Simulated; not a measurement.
# Pr3InOTl3Lu, r2SCAN: a self-consistent calculation at fixed positions

Program: an electronic-structure code (development build), plane waves with its own PAW datasets. The cell is a stack of two films. It was generated, and needn't be a real material.

## Input

Lengths are in Å, energies in eV and positions fractional. Keys for the starting density, mixing and convergence are left out.

```yaml
crystal:
  lattice:
    - [4.74813, 0.031507, 0.020524]
    - [-0.031507, -4.783169, -0.010756]
    - [0.043807, 0.022958, 10.197581]
  atoms:
    - { symbol: Pr, position: [0.384454, 0.679384, 0.387632] }
    - { symbol: Pr, position: [0.879058, 0.688335, 0.130952] }
    - { symbol: Pr, position: [0.876449, 0.169272, 0.39413] }
    - { symbol: In, position: [0.383427, 0.184357, 0.135339] }
    - { symbol: O, position: [0.892771, 0.689956, 0.391791] }
    - { symbol: Tl, position: [0.014584, 0.541795, 0.882364] }
    - { symbol: Tl, position: [0.533136, 0.049352, 0.884362] }
    - { symbol: Tl, position: [0.016433, 0.044313, 0.665322] }
    - { symbol: Lu, position: [0.526759, 0.556967, 0.677107] }
kpoints:
  mp_grid: { grid: [4, 4, 2], shift: [0.5, 0.5, 0.0] }
magnetization:
  spin_polarized: false
scf:
  occupations: { method: methfessel_paxton, width: 0.0176 }
  lower_state_search: "off"
hamiltonian:
  pseudopotentials: { kind: paw }
  xc: r2scan
total_charge: -1
basis:
  ecutwfc: 500
```

## Result

- Free energy: -76131.8301 eV per cell, -8459.0922 eV per atom (its zero depends on the PAW datasets)
- Energy extrapolated to zero smearing: -76131.8299 eV per cell
- Valence electrons: 123
- k-points at the start of the run: 16
- Spin: not polarised

Electrons near each atom are the smooth valence density's integral over a sphere (radii in Å: Pr 1.40, In 1.40, O 0.95, Tl 1.40, Lu 1.40). The spheres may overlap, only waves up to 11 Å⁻¹ are summed, and the values aren't ionic charges.

| Atom | Electrons |
|---|---|
| Pr 1 | 10.63 |
| Pr 2 | 10.54 |
| Pr 3 | 10.60 |
| In 4 | 11.60 |
| O 5 | 5.72 |
| Tl 6 | 11.54 |
| Tl 7 | 11.45 |
| Tl 8 | 11.45 |
| Lu 9 | 22.85 |

Long-wave Fourier components of the smooth valence density, as its integral over the cell times exp(-iG·r), in electrons:

| h k l | d, Å | Re | Im |
|---|---|---|---|
| 0 0 1 | 10.197 | -5.42 | 11.6 |
| 0 0 2 | 5.099 | -13.1 | -1.78 |
| 0 1 0 | 4.783 | -11.0 | 8.22 |
| 1 0 0 | 4.748 | -8.01 | 6.50 |
| 0 1 -1 | 4.338 | 6.79 | 2.51 |
| 0 1 1 | 4.323 | 3.63 | -15.6 |
| 1 0 1 | 4.318 | -1.23 | -14.3 |
| 1 0 -1 | 4.290 | 1.99 | 7.29 |
| 0 1 -2 | 3.496 | 9.38 | -6.51 |
| 1 0 2 | 3.490 | 5.33 | 12.5 |
| 0 1 2 | 3.481 | 3.94 | 2.60 |
| 1 0 -2 | 3.460 | 12.1 | -12.3 |
| 0 0 3 | 3.399 | 12.7 | -15.2 |
| 1 -1 0 | 3.392 | 12.9 | -3.31 |

This state isn't known to be the ground state.
